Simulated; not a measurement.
# Ru2LiO6Ag3, a composed functional: a self-consistent calculation at fixed positions

Program: an electronic-structure code (development build), plane waves with its own PAW datasets. The cell matches entry 7700109 of the Crystallography Open Database, at 0.984 times its volume per atom.

## Input

Lengths are in Å, energies in eV and positions fractional. Keys for the starting density, mixing and convergence are left out.

```yaml
crystal:
  lattice:
    - [2.59847, 4.492764, 0.0]
    - [2.59847, -4.492764, 0.0]
    - [1.758083, 0.0, -6.247894]
  atoms:
    - { symbol: Ru, position: [0.3337, 0.6663, 0.0] }
    - { symbol: Ru, position: [0.6663, 0.3337, 0.0] }
    - { symbol: Li, position: [0.0, 0.0, 0.0] }
    - { symbol: O, position: [0.39, 0.39, 0.848] }
    - { symbol: O, position: [0.61, 0.61, 0.152] }
    - { symbol: O, position: [0.7214, 0.0746, 0.836] }
    - { symbol: O, position: [0.9254, 0.2786, 0.164] }
    - { symbol: O, position: [0.2786, 0.9254, 0.164] }
    - { symbol: O, position: [0.0746, 0.7214, 0.836] }
    - { symbol: Ag, position: [0.8234, 0.1766, 0.5] }
    - { symbol: Ag, position: [0.1766, 0.8234, 0.5] }
    - { symbol: Ag, position: [0.5, 0.5, 0.5] }
kpoints:
  mp_grid: { grid: [4, 4, 3], shift: [0.5, 0.5, 0.0] }
magnetization:
  spin_polarized: false
scf:
  occupations: { method: gaussian, width: 0.0514 }
  lower_state_search: "off"
hamiltonian:
  pseudopotentials: { kind: paw }
  xc: { exchange: { slater: 0.22, pbe: 0.78 }, correlation: lyp }
basis:
  ecutwfc: 420
```

## Result

- Free energy: -37898.1751 eV per cell, -3158.1813 eV per atom (its zero depends on the PAW datasets)
- Energy extrapolated to zero smearing: -37898.1667 eV per cell
- Valence electrons: 128
- k-points at the start of the run: 16
- Spin: not polarised

Electrons near each atom are the smooth valence density's integral over a sphere (radii in Å: Ru 1.40, Li 1.40, O 0.95, Ag 1.40). The spheres may overlap, only waves up to 11 Å⁻¹ are summed, and the values aren't ionic charges.

| Atom | Electrons |
|---|---|
| Ru 1 | 15.87 |
| Ru 2 | 15.87 |
| Li 3 | 3.72 |
| O 4 | 5.72 |
| O 5 | 5.72 |
| O 6 | 5.70 |
| O 7 | 5.70 |
| O 8 | 5.70 |
| O 9 | 5.70 |
| Ag 10 | 18.12 |
| Ag 11 | 18.12 |
| Ag 12 | 18.04 |

Long-wave Fourier components of the smooth valence density, as the integral over the cell of the density times exp(-iG·r), in electrons:

| h k l | d, Å | Re | Im |
|---|---|---|---|
| 0 0 1 | 6.248 | -2.75 | 0.00 |
| 1 -1 0 | 4.493 | -15.3 | 0.00 |
| 0 1 0 | 4.371 | -12.2 | 0.00 |
| 1 0 0 | 4.371 | -12.2 | 0.00 |
| 0 1 1 | 4.061 | -8.01 | 0.00 |
| 1 0 1 | 4.061 | -8.01 | 0.00 |
| 1 -1 1 | 3.648 | -6.26 | 0.00 |
| 1 -1 -1 | 3.648 | -6.26 | 0.00 |
| 0 1 -1 | 3.239 | -8.01 | 0.00 |
| 1 0 -1 | 3.239 | -8.01 | 0.00 |
| 0 0 2 | 3.124 | 48.9 | 0.00 |
| 0 1 2 | 2.885 | -8.26 | 0.00 |
| 1 0 2 | 2.885 | -8.26 | 0.00 |
| 1 1 1 | 2.575 | -31.3 | 0.00 |

This state isn't known to be the ground state.
